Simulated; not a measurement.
# Se8Ti2Zr2, r2SCAN: a self-consistent calculation at fixed positions

Program: an electronic-structure code (development build), plane waves with its own PAW datasets. The cell is strained, with displaced atoms. It was generated, and needn't be a real material.

## Input

Lengths are in Å, energies in eV and positions fractional. Keys for the starting density, mixing and convergence are left out.

```yaml
crystal:
  lattice:
    - [6.035523, -0.056451, -0.001182]
    - [-0.067908, 7.254592, -0.074338]
    - [-0.001202, -0.06281, 5.961991]
  atoms:
    - { symbol: Se, position: [0.256931, 0.014592, 0.339123] }
    - { symbol: Se, position: [0.245251, 0.500004, 0.337634] }
    - { symbol: Se, position: [0.746954, 0.007475, 0.674264] }
    - { symbol: Se, position: [0.749585, 0.502109, 0.673621] }
    - { symbol: Ti, position: [0.0005, 0.996106, 0.012837] }
    - { symbol: Ti, position: [0.006895, 0.500461, 0.009996] }
    - { symbol: Se, position: [0.261556, 0.245055, 0.825161] }
    - { symbol: Se, position: [0.24887, 0.76053, 0.829273] }
    - { symbol: Se, position: [0.744466, 0.244494, 0.181604] }
    - { symbol: Se, position: [0.748044, 0.73946, 0.167974] }
    - { symbol: Zr, position: [0.996109, 0.260697, 0.509842] }
    - { symbol: Zr, position: [0.994237, 0.744892, 0.506286] }
kpoints:
  mp_grid: { grid: [3, 3, 3], shift: [0.0, 0.5, 0.5] }
magnetization:
  spin_polarized: false
scf:
  occupations: { method: gaussian, width: 0.0126 }
  lower_state_search: "off"
hamiltonian:
  pseudopotentials: { kind: paw }
  xc: r2scan
basis:
  ecutwfc: 500
```

## Result

- Free energy: -57238.9089 eV per cell, -4769.9091 eV per atom (its zero depends on the PAW datasets)
- Energy extrapolated to zero smearing: -57238.9089 eV per cell
- Valence electrons: 176
- k-points at the start of the run: 14
- Spin: not polarised

Electrons near each atom are the smooth valence density's integral over a sphere (radii in Å: Se 1.40, Ti 1.40, Zr 1.40). The spheres may overlap, only waves up to 11 Å⁻¹ are summed, and the values aren't ionic charges.

| Atom | Electrons |
|---|---|
| Se 1 | 15.21 |
| Se 2 | 15.32 |
| Se 3 | 15.23 |
| Se 4 | 15.31 |
| Ti 5 | 10.95 |
| Ti 6 | 10.95 |
| Se 7 | 15.17 |
| Se 8 | 15.22 |
| Se 9 | 15.19 |
| Se 10 | 15.22 |
| Zr 11 | 10.41 |
| Zr 12 | 10.32 |

Long-wave Fourier components of the smooth valence density, as its integral over the cell times exp(-iG·r), in electrons:

| h k l | d, Å | Re | Im |
|---|---|---|---|
| 0 1 0 | 7.253 | -0.10 | -1.62 |
| 1 0 0 | 6.035 | 37.8 | 0.16 |
| 0 0 1 | 5.961 | -0.81 | 0.47 |
| 1 -1 0 | 4.682 | -1.25 | -3.03 |
| 0 1 -1 | 4.653 | 1.97 | 0.99 |
| 1 1 0 | 4.597 | -2.93 | 0.35 |
| 0 1 1 | 4.559 | 0.37 | 3.80 |
| 1 0 -1 | 4.242 | 0.47 | 1.31 |
| 1 0 1 | 4.239 | 2.14 | -0.25 |
| 1 -1 1 | 3.705 | 2.66 | -1.36 |
| 1 1 -1 | 3.664 | 0.72 | -0.62 |
| 1 -1 -1 | 3.659 | 0.19 | -0.79 |
| 0 2 0 | 3.626 | 2.27 | -4.42 |
| 1 1 1 | 3.616 | 1.52 | 1.51 |

This state isn't known to be the ground state.
